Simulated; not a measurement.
# Ag, PBE0: a self-consistent calculation at fixed positions

Program: an electronic-structure code (development build), plane waves with its own PAW datasets. The cell is a known structure type with other elements put in, at an estimated volume. It was generated, and needn't be a real material.

## Input

Lengths are in Å, energies in eV and positions fractional. Keys for the starting density, mixing and convergence are left out.

```yaml
crystal:
  lattice:
    - [0.0, 2.070646, 2.070646]
    - [2.070646, 0.0, 2.070646]
    - [2.070646, 2.070646, 0.0]
  atoms:
    - { symbol: Ag, position: [0.0, 0.0, 0.0] }
kpoints:
  mp_grid: { grid: [5, 5, 5], shift: [0, 0, 0] }
magnetization:
  spin_polarized: false
scf:
  occupations: { method: gaussian, width: 0.1579 }
hamiltonian:
  pseudopotentials: { kind: paw }
  xc: pbe0
basis:
  ecutwfc: 420
```

## Result

The hybrid ran on the mesh above. Its free energy and density were then corrected to a 7×7×7 mesh, by adding the change that a PBE run showed between the two meshes.

- Free energy: -7593.2628 eV per cell, -7593.2628 eV per atom (its zero depends on the PAW datasets)
- Valence electrons: 19
- k-points at the start of the run: 10
- Spin: not polarised

Electrons near each atom are the smooth valence density's integral over a sphere (radii in Å: Ag 1.40). The spheres may overlap, only waves up to 11 Å⁻¹ are summed, and the values aren't ionic charges.

| Atom | Electrons |
|---|---|
| Ag 1 | 18.08 |

Long-wave Fourier components of the smooth valence density, as its integral over the cell times exp(-iG·r), in electrons:

| h k l | d, Å | Re | Im |
|---|---|---|---|
| 0 0 1 | 2.391 | 10.4 | 0.00 |
| 0 1 0 | 2.391 | 10.4 | 0.00 |
| 1 0 0 | 2.391 | 10.4 | 0.00 |
| 1 1 1 | 2.391 | 10.4 | 0.00 |
| 0 1 1 | 2.071 | 8.79 | 0.00 |
| 1 0 1 | 2.071 | 8.79 | 0.00 |
| 1 1 0 | 2.071 | 8.79 | 0.00 |
| 0 1 -1 | 1.464 | 4.79 | 0.00 |
| 1 0 -1 | 1.464 | 4.79 | 0.00 |
| 1 1 2 | 1.464 | 4.79 | 0.00 |
| 1 2 1 | 1.464 | 4.79 | 0.00 |
| 1 -1 0 | 1.464 | 4.79 | 0.00 |
| 2 1 1 | 1.464 | 4.79 | 0.00 |
| 0 1 2 | 1.249 | 3.07 | 0.00 |

This state isn't known to be the ground state.
